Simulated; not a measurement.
# CSe, PBE: a self-consistent calculation at fixed positions

Program: an electronic-structure code (development build), plane waves with its own PAW datasets. The cell is a known structure type with other elements put in, at an estimated volume. It was generated, and needn't be a real material.

## Input

Lengths are in Å, energies in eV and positions fractional. Keys for the starting density, mixing and convergence are left out.

```yaml
crystal:
  lattice:
    - [0.0, 2.559207, 2.559207]
    - [2.559207, 0.0, 2.559207]
    - [2.559207, 2.559207, 0.0]
  atoms:
    - { symbol: C, position: [0.5, 0.5, 0.5] }
    - { symbol: Se, position: [0.0, 0.0, 0.0] }
kpoints:
  mp_grid: { grid: [6, 6, 6], shift: [0.0, 0.0, 0.0] }
magnetization:
  spin_polarized: false
scf:
  occupations: { method: cold, width: 0.0132 }
  lower_state_search: "off"
hamiltonian:
  pseudopotentials: { kind: paw }
  xc: pbe
basis:
  ecutwfc: 420
```

## Result

- Free energy: -5715.4520 eV per cell, -2857.7260 eV per atom (its zero depends on the PAW datasets)
- Energy extrapolated to zero smearing: -5715.4520 eV per cell
- Valence electrons: 20
- k-points at the start of the run: 16
- Spin: not polarised

Electrons near each atom are the smooth valence density's integral over a sphere (radii in Å: C 1.06, Se 1.40). The spheres may overlap, only waves up to 11 Å⁻¹ are summed, and the values aren't ionic charges.

| Atom | Electrons |
|---|---|
| C 1 | 3.08 |
| Se 2 | 14.63 |

Long-wave Fourier components of the smooth valence density, as its integral over the cell times exp(-iG·r), in electrons:

| h k l | d, Å | Re | Im |
|---|---|---|---|
| 0 0 1 | 2.955 | 8.52 | 0.00 |
| 0 1 0 | 2.955 | 8.52 | 0.00 |
| 1 0 0 | 2.955 | 8.52 | 0.00 |
| 1 1 1 | 2.955 | 8.52 | 0.00 |
| 0 1 1 | 2.559 | 11.4 | 0.00 |
| 1 0 1 | 2.559 | 11.4 | 0.00 |
| 1 1 0 | 2.559 | 11.4 | 0.00 |
| 0 1 -1 | 1.810 | 7.79 | 0.00 |
| 1 0 -1 | 1.810 | 7.79 | 0.00 |
| 1 1 2 | 1.810 | 7.79 | 0.00 |
| 1 2 1 | 1.810 | 7.79 | 0.00 |
| 1 -1 0 | 1.810 | 7.79 | 0.00 |
| 2 1 1 | 1.810 | 7.79 | 0.00 |
| 0 1 2 | 1.543 | 5.43 | 0.00 |

This state isn't known to be the ground state.
